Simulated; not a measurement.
# Cs2BrCl6Na, PBEsol with spin-orbit coupling: a self-consistent calculation at fixed positions

Program: an electronic-structure code (development build), plane waves with its own PAW datasets. The cell is a known structure type with other elements put in, at an estimated volume. It was generated, and needn't be a real material.

## Input

Lengths are in Å, energies in eV and positions fractional. Keys for the starting density, mixing and convergence are left out.

```yaml
crystal:
  lattice:
    - [0.0, 5.358205, 5.358205]
    - [5.358205, 0.0, 5.358205]
    - [5.358205, 5.358205, 0.0]
  atoms:
    - { symbol: Cs, position: [0.75, 0.75, 0.75] }
    - { symbol: Cs, position: [0.25, 0.25, 0.25] }
    - { symbol: Br, position: [0.5, 0.5, 0.5] }
    - { symbol: Cl, position: [0.26496, 0.73504, 0.73504] }
    - { symbol: Cl, position: [0.73504, 0.26496, 0.73504] }
    - { symbol: Cl, position: [0.73504, 0.26496, 0.26496] }
    - { symbol: Cl, position: [0.26496, 0.73504, 0.26496] }
    - { symbol: Cl, position: [0.73504, 0.73504, 0.26496] }
    - { symbol: Cl, position: [0.26496, 0.26496, 0.73504] }
    - { symbol: Na, position: [0.0, 0.0, 0.0] }
kpoints:
  mp_grid: { grid: [3, 3, 3], shift: [0.0, 0.0, 0.0] }
magnetization:
  noncollinear: true
  spin_orbit: true
scf:
  occupations: { method: cold, width: 0.0155 }
hamiltonian:
  pseudopotentials: { kind: paw_fr }
  xc: pbesol
basis:
  ecutwfc: 420
```

## Result

- Free energy: -21767.4354 eV per cell, -2176.7435 eV per atom (its zero depends on the PAW datasets)
- Energy extrapolated to zero smearing: -21767.4354 eV per cell
- Valence electrons: 76
- k-points at the start of the run: 4
- Spin: spinor wavefunctions, with every site's spin moment under 0.01 μB

Electrons near each atom are the smooth valence density's integral over a sphere (radii in Å: Cs 1.40, Br 1.40, Cl 1.28, Na 1.40). The spheres may overlap, only waves up to 11 Å⁻¹ are summed, and the values aren't ionic charges.

| Atom | Electrons |
|---|---|
| Cs 1 | 6.67 |
| Cs 2 | 6.67 |
| Br 3 | 5.91 |
| Cl 4 | 6.14 |
| Cl 5 | 6.14 |
| Cl 6 | 6.14 |
| Cl 7 | 6.14 |
| Cl 8 | 6.14 |
| Cl 9 | 6.14 |
| Na 10 | 8.24 |

Long-wave Fourier components of the smooth valence density, as its integral over the cell times exp(-iG·r), in electrons:

| h k l | d, Å | Re | Im |
|---|---|---|---|
| 0 0 1 | 6.187 | -0.74 | 0.00 |
| 0 1 0 | 6.187 | -0.74 | 0.00 |
| 1 0 0 | 6.187 | -0.74 | 0.00 |
| 1 1 1 | 6.187 | -0.74 | 0.00 |
| 0 1 1 | 5.358 | 12.3 | 0.00 |
| 1 0 1 | 5.358 | 12.3 | 0.00 |
| 1 1 0 | 5.358 | 12.3 | 0.00 |
| 0 1 -1 | 3.789 | 10.7 | 0.00 |
| 1 0 -1 | 3.789 | 10.7 | 0.00 |
| 1 1 2 | 3.789 | 10.7 | 0.00 |
| 1 2 1 | 3.789 | 10.7 | 0.00 |
| 1 -1 0 | 3.789 | 10.7 | 0.00 |
| 2 1 1 | 3.789 | 10.7 | 0.00 |
| 1 1 -1 | 3.231 | 4.54 | 0.00 |

This state isn't known to be the ground state.
